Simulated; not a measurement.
# Cr2Sb4C2HgN2S2, a composed functional: a self-consistent calculation at fixed positions

Program: an electronic-structure code (development build), plane waves with its own PAW datasets. The cell is a stack of two films. It was generated, and needn't be a real material.

## Input

Lengths are in Å, energies in eV and positions fractional. Keys for the starting density, mixing and convergence are left out.

```yaml
crystal:
  lattice:
    - [6.893925, 0.009089, 0.026115]
    - [0.004995, 3.719795, 0.047478]
    - [0.04569, 0.15116, 12.267341]
  atoms:
    - { symbol: Cr, position: [0.818925, 0.032519, 0.196504] }
    - { symbol: Cr, position: [0.313847, 0.530422, 0.435923] }
    - { symbol: Sb, position: [0.187261, 0.038281, 0.282291] }
    - { symbol: Sb, position: [0.455737, 0.027861, 0.111396] }
    - { symbol: Sb, position: [0.948861, 0.522052, 0.041126] }
    - { symbol: Sb, position: [0.677584, 0.523896, 0.351166] }
    - { symbol: C, position: [0.309249, 0.949314, 0.548221] }
    - { symbol: C, position: [0.757156, 0.465091, 0.525593] }
    - { symbol: Hg, position: [0.567401, 0.456893, 0.785519] }
    - { symbol: "N", position: [0.386635, 0.953173, 0.646074] }
    - { symbol: "N", position: [0.755906, 0.955761, 0.926169] }
    - { symbol: S, position: [0.268808, 0.455087, 0.911567] }
    - { symbol: S, position: [0.874992, 0.449728, 0.660359] }
kpoints:
  mp_grid: { grid: [3, 5, 2], shift: [0.5, 0.5, 0.0] }
magnetization:
  spin_polarized: false
scf:
  occupations: { method: fermi_dirac, width: 0.0661 }
  lower_state_search: "off"
hamiltonian:
  pseudopotentials: { kind: paw }
  xc: { exchange: { slater: 0.29, b88: 0.71 }, correlation: lda }
basis:
  ecutwfc: 420
```

## Result

- Free energy: -49661.3608 eV per cell, -3820.1047 eV per atom (its zero depends on the PAW datasets)
- Energy extrapolated to zero smearing: -49661.2346 eV per cell
- Valence electrons: 138
- k-points at the start of the run: 16
- Spin: not polarised

Electrons near each atom are the smooth valence density's integral over a sphere (radii in Å: Cr 1.40, Sb 1.40, C 1.06, Hg 1.40, N 1.02, S 1.32). The spheres may overlap, only waves up to 11 Å⁻¹ are summed, and the values aren't ionic charges.

| Atom | Electrons |
|---|---|
| Cr 1 | 13.17 |
| Cr 2 | 13.09 |
| Sb 3 | 13.16 |
| Sb 4 | 12.95 |
| Sb 5 | 12.91 |
| Sb 6 | 13.10 |
| C 7 | 4.10 |
| C 8 | 3.42 |
| Hg 9 | 18.44 |
| N 10 | 4.89 |
| N 11 | 4.29 |
| S 12 | 5.07 |
| S 13 | 5.19 |

Long-wave Fourier components of the smooth valence density, as its integral over the cell times exp(-iG·r), in electrons:

| h k l | d, Å | Re | Im |
|---|---|---|---|
| 0 0 1 | 12.264 | 5.50 | -22.2 |
| 1 0 0 | 6.894 | -18.5 | 7.81 |
| 0 0 2 | 6.132 | -11.6 | 3.51 |
| 1 0 1 | 6.029 | 4.34 | -2.28 |
| 1 0 -1 | 5.990 | 12.2 | 26.7 |
| 1 0 2 | 4.599 | 14.0 | -20.8 |
| 1 0 -2 | 4.565 | 5.78 | -1.88 |
| 0 0 3 | 4.088 | -0.37 | -14.4 |
| 0 1 0 | 3.719 | -13.1 | -4.83 |
| 0 1 1 | 3.584 | 12.1 | -27.8 |
| 0 1 -1 | 3.534 | 11.3 | 19.5 |
| 1 0 3 | 3.528 | 17.3 | 19.3 |
| 1 0 -3 | 3.505 | 13.5 | -22.0 |
| 2 0 0 | 3.447 | -12.0 | 10.7 |

This state isn't known to be the ground state.
